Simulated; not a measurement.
# Al2As2Te4, r2SCAN: a self-consistent calculation at fixed positions

Program: an electronic-structure code (development build), plane waves with its own PAW datasets. The cell is a known structure type with other elements put in, at an estimated volume. It was generated, and needn't be a real material.

## Input

Lengths are in Å, energies in eV and positions fractional. Keys for the starting density, mixing and convergence are left out.

```yaml
crystal:
  lattice:
    - [0.0, 6.388508, 0.0]
    - [6.388508, 0.0, 0.0]
    - [3.194254, 3.194254, -6.00191]
  atoms:
    - { symbol: Al, position: [0.5, 0.5, 0.0] }
    - { symbol: Al, position: [0.25, 0.75, 0.5] }
    - { symbol: As, position: [0.0, 0.0, 0.0] }
    - { symbol: As, position: [0.75, 0.25, 0.5] }
    - { symbol: Te, position: [0.375, 0.385, 0.75] }
    - { symbol: Te, position: [0.615, 0.125, 0.25] }
    - { symbol: Te, position: [0.875, 0.865, 0.75] }
    - { symbol: Te, position: [0.135, 0.625, 0.25] }
kpoints:
  mp_grid: { grid: [3, 3, 3], shift: [0.0, 0.0, 0.0] }
magnetization:
  spin_polarized: false
scf:
  occupations: { method: fermi_dirac }
  lower_state_search: "off"
hamiltonian:
  pseudopotentials: { kind: paw }
  xc: r2scan
basis:
  ecutwfc: 500
```

## Result

- Free energy: -38786.6170 eV per cell, -4848.3271 eV per atom (its zero depends on the PAW datasets)
- Energy extrapolated to zero smearing: -38786.5224 eV per cell
- Valence electrons: 100
- k-points at the start of the run: 6
- Spin: not polarised

Electrons near each atom are the smooth valence density's integral over a sphere (radii in Å: Al 1.40, As 1.40, Te 1.40). The spheres may overlap, only waves up to 11 Å⁻¹ are summed, and the values aren't ionic charges.

| Atom | Electrons |
|---|---|
| Al 1 | 2.00 |
| Al 2 | 2.00 |
| As 3 | 13.93 |
| As 4 | 13.93 |
| Te 5 | 14.15 |
| Te 6 | 14.15 |
| Te 7 | 14.15 |
| Te 8 | 14.15 |

Long-wave Fourier components of the smooth valence density, as its integral over the cell times exp(-iG·r), in electrons:

| h k l | d, Å | Re | Im |
|---|---|---|---|
| 0 1 0 | 5.640 | 10.1 | -10.1 |
| 0 1 1 | 5.640 | 10.1 | 10.1 |
| 1 0 0 | 5.640 | 10.1 | 10.1 |
| 1 0 1 | 5.640 | 10.1 | -10.1 |
| 1 1 0 | 3.609 | 24.0 | 43.1 |
| 1 1 2 | 3.609 | 24.0 | -43.1 |
| 1 -1 1 | 3.609 | 24.0 | 43.1 |
| 1 -1 -1 | 3.609 | 24.0 | -43.1 |
| 0 1 2 | 3.391 | 11.0 | -11.0 |
| 0 1 -1 | 3.391 | 11.0 | 11.0 |
| 1 0 2 | 3.391 | 11.0 | 11.0 |
| 1 0 -1 | 3.391 | 11.0 | -11.0 |
| 0 2 1 | 3.194 | -17.3 | 0.00 |
| 2 0 1 | 3.194 | -17.3 | 0.00 |

This state isn't known to be the ground state.
